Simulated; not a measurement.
# Se4Rb2Fe2, PBE +U with spin-orbit coupling: a self-consistent calculation at fixed positions

Program: an electronic-structure code (development build), plane waves with its own PAW datasets. The cell is a known structure type with other elements put in, then strained and with its atoms displaced. It was generated, and needn't be a real material. It carries a charge of -1 e.

## Input

Lengths are in Å, energies in eV and positions fractional. Keys for the starting density, mixing and convergence are left out.

```yaml
crystal:
  lattice:
    - [0.009648, -0.011837, 5.551085]
    - [7.312698, -0.009404, 0.012692]
    - [3.643664, 6.145604, -2.782213]
  atoms:
    - { symbol: Se, position: [0.987046, 0.246716, 0.97969] }
    - { symbol: Se, position: [0.95435, 0.768071, 0.975747] }
    - { symbol: Rb, position: [0.321976, 0.709266, 0.633157] }
    - { symbol: Rb, position: [0.692677, 0.324769, 0.326546] }
    - { symbol: Fe, position: [0.242407, 0.004685, 0.976703], spin: 4, spin_axis: [0.47523, 0.80155, -0.36287] }
    - { symbol: Fe, position: [0.766065, 0.996545, 0.987899], spin: 4, spin_axis: [0.47523, 0.80155, -0.36287] }
    - { symbol: Se, position: [0.659259, 0.843986, 0.308476] }
    - { symbol: Se, position: [0.338684, 0.161596, 0.662531] }
kpoints:
  mp_grid: { grid: [4, 3, 3], shift: [0.0, 0.0, 0.0] }
magnetization:
  noncollinear: true
  spin_orbit: true
scf:
  occupations: { method: cold, width: 0.0726 }
hamiltonian:
  pseudopotentials: { kind: paw_fr }
  xc: pbe
  hubbard:
    projectors: all-electron-ortho-atomic
    sites: [{ species: Fe, l: d, u_eff: 2.35 }]
total_charge: -1
basis:
  ecutwfc: 420
```

## Result

- Free energy: -37369.9699 eV per cell, -4671.2462 eV per atom (its zero depends on the PAW datasets)
- Energy extrapolated to zero smearing: -37369.9699 eV per cell
- Valence electrons: 115
- k-points at the start of the run: 36
- Spin: spinor wavefunctions
- Total spin moment of the cell: about (0.1, 1.0, 0.2) μB

Electrons near each atom are the smooth valence density's integral over a sphere (radii in Å: Se 1.40, Rb 1.40, Fe 1.40). The spheres may overlap, only waves up to 11 Å⁻¹ are summed, and the values aren't ionic charges. The spin moments are the program's own, under a smooth weight round each atom that overlaps its neighbours', so an atom can show some of a neighbour's spin and they needn't add up to the total.

| Atom | Electrons | Spin moment (x, y, z), μB |
|---|---|---|
| Se 1 | 15.30 | 0.01, 0.04, 0.01 |
| Se 2 | 15.47 | -0.01, -0.05, -0.01 |
| Rb 3 | 7.46 | 0.00, 0.00, 0.00 |
| Rb 4 | 7.47 | 0.00, 0.00, 0.00 |
| Fe 5 | 15.64 | 0.34, 3.08, 0.58 |
| Fe 6 | 16.25 | -0.26, -2.42, -0.43 |
| Se 7 | 15.12 | 0.01, 0.07, 0.01 |
| Se 8 | 15.14 | 0.01, 0.08, 0.01 |

Eigenvalues of the Hubbard occupation matrices (spin and orbital together):

- Fe 5 3d: 0.14 0.26 0.31 0.40 0.48 0.97 0.98 0.99 0.99 0.99
- Fe 6 3d: 0.15 0.20 0.32 0.39 0.89 0.93 0.94 0.97 0.98 0.99

Long-wave Fourier components of the smooth valence density, as the integral over the cell of the density times exp(-iG·r), in electrons:

| h k l | d, Å | Re | Im |
|---|---|---|---|
| 0 1 0 | 6.291 | 41.9 | 0.06 |
| 0 1 1 | 6.277 | 37.5 | 4.20 |
| 0 0 1 | 6.144 | 36.6 | 5.06 |
| 1 0 -1 | 5.067 | 7.54 | 3.51 |
| 1 0 0 | 5.051 | 9.29 | 5.19 |
| 1 1 0 | 4.429 | -14.5 | -1.66 |
| 1 -1 -1 | 4.414 | -9.05 | 1.23 |
| 0 2 1 | 3.656 | 34.8 | 1.94 |
| 1 1 -1 | 3.601 | 4.37 | 0.65 |
| 1 -1 -2 | 3.588 | 11.4 | -1.28 |
| 1 1 1 | 3.584 | 6.48 | 0.95 |
| 1 -1 0 | 3.582 | 9.44 | 0.75 |
| 0 1 -1 | 3.578 | 12.1 | -2.86 |
| 0 1 2 | 3.570 | 11.3 | 3.12 |

This state isn't known to be the ground state.
